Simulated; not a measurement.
# S4GeHgCu2, r2SCAN with spin-orbit coupling: a self-consistent calculation at fixed positions

Program: an electronic-structure code (development build), plane waves with its own PAW datasets. The cell is strained, with displaced atoms. It was generated, and needn't be a real material.

## Input

Lengths are in Å, energies in eV and positions fractional. Keys for the starting density, mixing and convergence are left out.

```yaml
crystal:
  lattice:
    - [0.004606, 5.597977, 0.009656]
    - [5.584267, 0.004606, 0.001359]
    - [2.793131, 2.792016, -5.362444]
  atoms:
    - { symbol: S, position: [0.424312, 0.426565, 0.710649] }
    - { symbol: S, position: [0.629479, 0.118395, 0.254535] }
    - { symbol: S, position: [0.85836, 0.865744, 0.738479] }
    - { symbol: S, position: [0.121093, 0.617742, 0.251873] }
    - { symbol: Ge, position: [0.523535, 0.498208, 0.991514] }
    - { symbol: Hg, position: [0.010565, 0.972571, 0.015766] }
    - { symbol: Cu, position: [0.746626, 0.251201, 0.507723], spin: 1, spin_axis: [0.4194, 0.41924, -0.8052] }
    - { symbol: Cu, position: [0.236665, 0.769409, 0.517337], spin: 1, spin_axis: [0.4194, 0.41924, -0.8052] }
kpoints:
  mp_grid: { grid: [4, 4, 4], shift: [0.0, 0.0, 0.5] }
magnetization:
  noncollinear: true
  spin_orbit: true
scf:
  occupations: { method: fermi_dirac }
hamiltonian:
  pseudopotentials: { kind: paw_fr }
  xc: r2scan
basis:
  ecutwfc: 500
```

## Result

- Free energy: -34986.3620 eV per cell, -4373.2952 eV per atom (its zero depends on the PAW datasets)
- Energy extrapolated to zero smearing: -34986.3554 eV per cell
- Valence electrons: 96
- k-points at the start of the run: 64
- Spin: spinor wavefunctions, with every site's spin moment under 0.01 μB

Electrons near each atom are the smooth valence density's integral over a sphere (radii in Å: S 1.32, Ge 1.40, Hg 1.40, Cu 1.40). The spheres may overlap, only waves up to 11 Å⁻¹ are summed, and the values aren't ionic charges.

| Atom | Electrons |
|---|---|
| S 1 | 5.38 |
| S 2 | 5.38 |
| S 3 | 5.48 |
| S 4 | 5.48 |
| Ge 5 | 12.94 |
| Hg 6 | 18.75 |
| Cu 7 | 18.64 |
| Cu 8 | 18.60 |

Long-wave Fourier components of the smooth valence density, as the integral over the cell of the density times exp(-iG·r), in electrons:

| h k l | d, Å | Re | Im |
|---|---|---|---|
| 0 0 1 | 5.368 | -7.22 | 1.56 |
| 1 0 0 | 4.971 | 4.90 | 2.26 |
| 1 0 1 | 4.957 | 4.03 | -2.66 |
| 0 1 0 | 4.955 | 5.38 | 3.91 |
| 0 1 1 | 4.953 | 1.08 | 0.25 |
| 1 1 1 | 3.957 | -6.01 | 2.83 |
| 1 -1 0 | 3.950 | -6.70 | -8.47 |
| 1 1 0 | 3.189 | 53.6 | 10.6 |
| 1 -1 -1 | 3.185 | 50.8 | -9.52 |
| 1 1 2 | 3.181 | 52.6 | -17.8 |
| 1 -1 1 | 3.178 | 51.2 | 7.17 |
| 1 0 -1 | 3.020 | 2.67 | 2.93 |
| 0 1 -1 | 3.014 | 3.03 | 4.45 |
| 0 1 2 | 3.012 | 6.56 | -2.18 |

This state isn't known to be the ground state.
